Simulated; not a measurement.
# Ti4O6, BLYP: a self-consistent calculation at fixed positions

Program: an electronic-structure code (development build), plane waves with its own PAW datasets. The cell is strained, with displaced atoms. It was generated, and needn't be a real material.

## Input

Lengths are in Å, energies in eV and positions fractional. Keys for the starting density, mixing and convergence are left out.

```yaml
crystal:
  lattice:
    - [5.51903563, 0.01942639, 0.01379981]
    - [3.0358658, 4.6335822, -0.02275566]
    - [3.03616012, 1.61714139, 4.29363794]
  atoms:
    - { symbol: Ti, position: [0.05938095, 0.12141779, 0.09353338] }
    - { symbol: Ti, position: [0.43350893, 0.38873168, 0.36902419] }
    - { symbol: Ti, position: [0.89443379, 0.92728498, 0.90857395] }
    - { symbol: Ti, position: [0.61338656, 0.6028567, 0.60787912] }
    - { symbol: O, position: [0.67352374, 0.821244, 0.23894863] }
    - { symbol: O, position: [0.23603014, 0.69850295, 0.80857066] }
    - { symbol: O, position: [0.79149676, 0.25415823, 0.71458888] }
    - { symbol: O, position: [0.29398881, 0.20361955, 0.74669194] }
    - { symbol: O, position: [0.70730586, 0.30817659, 0.23644633] }
    - { symbol: O, position: [0.21785877, 0.7385829, 0.30784511] }
kpoints:
  mp_grid: { grid: [4, 4, 4], shift: [0.0, 0.5, 0.5] }
magnetization:
  spin_polarized: false
scf:
  occupations: { method: gaussian, width: 0.052 }
  lower_state_search: "off"
hamiltonian:
  pseudopotentials: { kind: paw }
  xc: blyp
basis:
  ecutwfc: 420
```

## Result

- Free energy: -13418.1903 eV per cell, -1341.8190 eV per atom (its zero depends on the PAW datasets)
- Energy extrapolated to zero smearing: -13418.1887 eV per cell
- Valence electrons: 84
- k-points at the start of the run: 32
- Spin: not polarised

Electrons near each atom are the smooth valence density's integral over a sphere (radii in Å: Ti 1.40, O 0.95). The spheres may overlap, only waves up to 11 Å⁻¹ are summed, and the values aren't ionic charges.

| Atom | Electrons |
|---|---|
| Ti 1 | 14.32 |
| Ti 2 | 16.95 |
| Ti 3 | 15.90 |
| Ti 4 | 14.41 |
| O 5 | 6.24 |
| O 6 | 6.16 |
| O 7 | 6.49 |
| O 8 | 6.13 |
| O 9 | 7.58 |
| O 10 | 6.06 |

Long-wave Fourier components of the smooth valence density, as its integral over the cell times exp(-iG·r), in electrons:

| h k l | d, Å | Re | Im |
|---|---|---|---|
| 1 1 1 | 4.619 | 4.22 | -0.43 |
| 0 1 0 | 4.340 | 0.29 | -2.72 |
| 0 0 1 | 4.296 | 1.52 | -1.08 |
| 1 0 0 | 4.290 | -1.94 | 3.68 |
| 1 0 1 | 3.806 | 20.9 | 3.56 |
| 1 1 0 | 3.803 | 22.3 | 0.65 |
| 0 1 1 | 3.772 | 18.5 | 0.10 |
| 1 2 1 | 2.764 | -28.9 | 1.54 |
| 2 1 1 | 2.751 | -27.2 | 2.40 |
| 1 1 2 | 2.743 | -29.4 | 3.24 |
| 0 1 -1 | 2.633 | 18.2 | -1.46 |
| 1 -1 0 | 2.620 | 16.2 | 1.70 |
| 1 0 -1 | 2.600 | 17.5 | -3.49 |
| 2 2 1 | 2.371 | 0.78 | -2.14 |

This state isn't known to be the ground state.
